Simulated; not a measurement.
# W2Zn2O8, PBE with spin-orbit coupling: a self-consistent calculation at fixed positions

Program: an electronic-structure code (development build), plane waves with its own PAW datasets. The cell is a known structure type with other elements put in, at an estimated volume. It was generated, and needn't be a real material.

## Input

Lengths are in Å, energies in eV and positions fractional. Keys for the starting density, mixing and convergence are left out.

```yaml
crystal:
  lattice:
    - [4.653924, 0.0, 0.0]
    - [0.0, 5.684167, 0.0]
    - [-0.026331, 0.0, 4.849997]
  atoms:
    - { symbol: W, position: [0.0, 0.8119, 0.25] }
    - { symbol: W, position: [0.0, 0.1881, 0.75] }
    - { symbol: Zn, position: [0.5, 0.69182, 0.75] }
    - { symbol: Zn, position: [0.5, 0.30818, 0.25] }
    - { symbol: O, position: [0.2538, 0.6236, 0.4014] }
    - { symbol: O, position: [0.7462, 0.6236, 0.0986] }
    - { symbol: O, position: [0.7462, 0.3764, 0.5986] }
    - { symbol: O, position: [0.2538, 0.3764, 0.9014] }
    - { symbol: O, position: [0.7835, 0.895, 0.5603] }
    - { symbol: O, position: [0.2165, 0.895, 0.9397] }
    - { symbol: O, position: [0.2165, 0.105, 0.4397] }
    - { symbol: O, position: [0.7835, 0.105, 0.0603] }
kpoints:
  mp_grid: { grid: [4, 3, 4], shift: [0.5, 0.5, 0.5] }
magnetization:
  noncollinear: true
  spin_orbit: true
scf:
  occupations: { method: fermi_dirac, width: 0.1018 }
hamiltonian:
  pseudopotentials: { kind: paw_fr }
  xc: pbe
basis:
  ecutwfc: 420
```

## Result

- Free energy: -31999.4909 eV per cell, -2666.6242 eV per atom (its zero depends on the PAW datasets)
- Energy extrapolated to zero smearing: -31999.4909 eV per cell
- Valence electrons: 100
- k-points at the start of the run: 16
- Spin: spinor wavefunctions, with every site's spin moment under 0.01 μB

Electrons near each atom are the smooth valence density's integral over a sphere (radii in Å: W 1.40, Zn 1.40, O 0.95). The spheres may overlap, only waves up to 11 Å⁻¹ are summed, and the values aren't ionic charges.

| Atom | Electrons |
|---|---|
| W 1 | 14.00 |
| W 2 | 14.00 |
| Zn 3 | 11.57 |
| Zn 4 | 11.57 |
| O 5 | 5.83 |
| O 6 | 5.83 |
| O 7 | 5.83 |
| O 8 | 5.83 |
| O 9 | 5.83 |
| O 10 | 5.83 |
| O 11 | 5.83 |
| O 12 | 5.83 |

Long-wave Fourier components of the smooth valence density, as its integral over the cell times exp(-iG·r), in electrons:

| h k l | d, Å | Re | Im |
|---|---|---|---|
| 0 1 0 | 5.684 | 2.69 | 0.00 |
| 1 0 0 | 4.654 | 4.21 | 0.00 |
| 0 1 1 | 3.689 | 2.37 | 0.00 |
| 0 1 -1 | 3.689 | -2.37 | 0.00 |
| 1 1 0 | 3.601 | 16.4 | 0.00 |
| 1 -1 0 | 3.601 | 16.4 | 0.00 |
| 1 1 -1 | 2.897 | -27.2 | 0.00 |
| 1 -1 -1 | 2.897 | 27.2 | 0.00 |
| 1 1 1 | 2.885 | 26.7 | 0.00 |
| 1 -1 1 | 2.885 | -26.7 | 0.00 |
| 0 2 0 | 2.842 | -17.2 | 0.00 |
| 0 2 1 | 2.452 | 3.38 | 0.00 |
| 0 2 -1 | 2.452 | -3.38 | 0.00 |
| 1 2 0 | 2.425 | 3.99 | 0.00 |

This state isn't known to be the ground state.
